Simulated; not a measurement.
# Ru2B4, PBE: a self-consistent calculation at fixed positions

Program: an electronic-structure code (development build), plane waves with its own PAW datasets. The cell is a known structure type with other elements put in, at an estimated volume. It was generated, and needn't be a real material.

## Input

Lengths are in Å, energies in eV and positions fractional. Keys for the starting density, mixing and convergence are left out.

```yaml
crystal:
  lattice:
    - [4.621597, 0.0, 0.0]
    - [0.0, 2.833738, 0.0]
    - [0.0, 0.0, 4.041431]
  atoms:
    - { symbol: Ru, position: [0.25, 0.25, 0.1535] }
    - { symbol: Ru, position: [0.75, 0.75, 0.8465] }
    - { symbol: B, position: [0.058, 0.25, 0.632] }
    - { symbol: B, position: [0.442, 0.25, 0.632] }
    - { symbol: B, position: [0.558, 0.75, 0.368] }
    - { symbol: B, position: [0.942, 0.75, 0.368] }
kpoints:
  mp_grid: { grid: [4, 6, 5], shift: [0.0, 0.0, 0.5] }
magnetization:
  spin_polarized: false
scf:
  occupations: { method: fermi_dirac, width: 0.0191 }
  lower_state_search: "off"
hamiltonian:
  pseudopotentials: { kind: paw }
  xc: pbe
basis:
  ecutwfc: 420
```

## Result

- Free energy: -12382.7391 eV per cell, -2063.7899 eV per atom (its zero depends on the PAW datasets)
- Energy extrapolated to zero smearing: -12382.7384 eV per cell
- Valence electrons: 44
- k-points at the start of the run: 36
- Spin: not polarised

Electrons near each atom are the smooth valence density's integral over a sphere (radii in Å: Ru 1.40, B 1.15). The spheres may overlap, only waves up to 11 Å⁻¹ are summed, and the values aren't ionic charges.

| Atom | Electrons |
|---|---|
| Ru 1 | 15.80 |
| Ru 2 | 15.80 |
| B 3 | 3.40 |
| B 4 | 3.40 |
| B 5 | 3.40 |
| B 6 | 3.40 |

Long-wave Fourier components of the smooth valence density, as its integral over the cell times exp(-iG·r), in electrons:

| h k l | d, Å | Re | Im |
|---|---|---|---|
| 0 0 1 | 4.041 | 8.29 | 0.00 |
| 1 0 1 | 3.042 | -14.6 | 0.00 |
| 1 0 -1 | 3.042 | 14.6 | 0.00 |
| 1 1 0 | 2.416 | -16.5 | 0.00 |
| 1 -1 0 | 2.416 | 16.5 | 0.00 |
| 0 1 1 | 2.320 | -9.46 | 0.00 |
| 0 1 -1 | 2.320 | 9.46 | 0.00 |
| 2 0 0 | 2.311 | -11.9 | 0.00 |
| 1 1 1 | 2.074 | -6.27 | 0.00 |
| 1 1 -1 | 2.074 | -6.27 | 0.00 |
| 1 -1 1 | 2.074 | 6.27 | 0.00 |
| 1 -1 -1 | 2.074 | 6.27 | 0.00 |
| 0 0 2 | 2.021 | -4.51 | 0.00 |
| 2 0 1 | 2.006 | -7.57 | 0.00 |

This state isn't known to be the ground state.
